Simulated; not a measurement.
# C, a composed functional: a self-consistent calculation at fixed positions

Program: an electronic-structure code (development build), plane waves with its own PAW datasets. The cell is a known structure type with other elements put in, at an estimated volume. It was generated, and needn't be a real material.

## Input

Lengths are in Å, energies in eV and positions fractional. Keys for the starting density, mixing and convergence are left out.

```yaml
crystal:
  lattice:
    - [-1.231565, 1.231565, 1.231565]
    - [1.231565, -1.231565, 1.231565]
    - [1.231565, 1.231565, -1.231565]
  atoms:
    - { symbol: C, position: [0.0, 0.0, 0.0] }
kpoints:
  mp_grid: { grid: [10, 10, 10], shift: [0.5, 0.5, 0.5] }
magnetization:
  spin_polarized: false
scf:
  occupations: { method: fermi_dirac }
  lower_state_search: "off"
hamiltonian:
  pseudopotentials: { kind: paw }
  xc: { exchange: r2scan, correlation: pbe }
basis:
  ecutwfc: 500
```

## Result

- Free energy: -246.9753 eV per cell, -246.9753 eV per atom (its zero depends on the PAW datasets)
- Energy extrapolated to zero smearing: -246.9696 eV per cell
- Valence electrons: 4
- k-points at the start of the run: 44
- Spin: not polarised

Electrons near each atom are the smooth valence density's integral over a sphere (radii in Å: C 1.06). The spheres may overlap, only waves up to 11 Å⁻¹ are summed, and the values aren't ionic charges.

| Atom | Electrons |
|---|---|
| C 1 | 3.32 |

Long-wave Fourier components of the smooth valence density, as its integral over the cell times exp(-iG·r), in electrons:

| h k l | d, Å | Re | Im |
|---|---|---|---|
| 1 0 -1 | 1.742 | 0.71 | 0.00 |
| 1 -1 0 | 1.742 | 0.71 | 0.00 |
| 0 0 1 | 1.742 | 0.71 | 0.00 |
| 0 1 0 | 1.742 | 0.71 | 0.00 |
| 0 1 -1 | 1.742 | 0.71 | 0.00 |
| 1 0 0 | 1.742 | 0.71 | 0.00 |
| 1 1 -1 | 1.232 | 0.09 | 0.00 |
| 1 -1 1 | 1.232 | 0.09 | 0.00 |
| 1 -1 -1 | 1.232 | 0.09 | 0.00 |
| 2 0 -2 | 0.871 | -0.02 | 0.00 |
| 2 -2 0 | 0.871 | -0.02 | 0.00 |
| 0 0 2 | 0.871 | -0.02 | 0.00 |
| 0 2 0 | 0.871 | -0.02 | 0.00 |
| 0 2 -2 | 0.871 | -0.02 | 0.00 |

This state isn't known to be the ground state.
